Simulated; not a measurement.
# Cd2TaO3, a composed functional: a self-consistent calculation at fixed positions

Program: an electronic-structure code (development build), plane waves with its own PAW datasets. The cell is a known structure type with other elements put in, at an estimated volume. It was generated, and needn't be a real material.

## Input

Lengths are in Å, energies in eV and positions fractional. Keys for the starting density, mixing and convergence are left out.

```yaml
crystal:
  lattice:
    - [2.905686, 5.032795, 0.0]
    - [-2.905686, 5.032795, 0.0]
    - [0.0, 0.0, 3.907741]
  atoms:
    - { symbol: Cd, position: [0.3333, 0.3334, 0.5] }
    - { symbol: Cd, position: [0.6666, 0.6667, 0.5] }
    - { symbol: Ta, position: [0.0, 0.0, 0.0] }
    - { symbol: O, position: [0.5, 0.5, 0.0] }
    - { symbol: O, position: [0.5, 0.0, 0.0] }
    - { symbol: O, position: [0.0, 0.5, 0.0] }
kpoints:
  mp_grid: { grid: [4, 4, 5], shift: [0.0, 0.0, 0.0] }
magnetization:
  spin_polarized: false
scf:
  occupations: { method: fermi_dirac }
  lower_state_search: "off"
hamiltonian:
  pseudopotentials: { kind: paw }
  xc: { exchange: { pbe: 0.8, b88: 0.2 }, correlation: pbe }
basis:
  ecutwfc: 420
```

## Result

- Free energy: -28149.8331 eV per cell, -4691.6389 eV per atom (its zero depends on the PAW datasets)
- Energy extrapolated to zero smearing: -28149.7392 eV per cell
- Valence electrons: 71
- k-points at the start of the run: 21
- Spin: not polarised

Electrons near each atom are the smooth valence density's integral over a sphere (radii in Å: Cd 1.40, Ta 1.40, O 0.95). The spheres may overlap, only waves up to 11 Å⁻¹ are summed, and the values aren't ionic charges.

| Atom | Electrons |
|---|---|
| Cd 1 | 18.41 |
| Cd 2 | 18.41 |
| Ta 3 | 10.39 |
| O 4 | 5.39 |
| O 5 | 5.39 |
| O 6 | 5.39 |

Long-wave Fourier components of the smooth valence density, as its integral over the cell times exp(-iG·r), in electrons:

| h k l | d, Å | Re | Im |
|---|---|---|---|
| 0 1 0 | 5.033 | -12.8 | 0.01 |
| 1 0 0 | 5.033 | -12.8 | -0.01 |
| 1 1 0 | 5.033 | -12.8 | 0.00 |
| 0 0 1 | 3.908 | -7.49 | 0.00 |
| 0 1 1 | 3.087 | 15.6 | 0.00 |
| 0 1 -1 | 3.087 | 15.6 | 0.00 |
| 1 0 1 | 3.087 | 15.6 | 0.00 |
| 1 0 -1 | 3.087 | 15.6 | 0.00 |
| 1 1 1 | 3.087 | 15.6 | 0.00 |
| 1 1 -1 | 3.087 | 15.6 | 0.00 |
| 1 -1 0 | 2.906 | 28.3 | 0.02 |
| 1 2 0 | 2.906 | 28.3 | -0.01 |
| 2 1 0 | 2.906 | 28.3 | 0.01 |
| 0 2 0 | 2.516 | 5.00 | 0.01 |

This state isn't known to be the ground state.
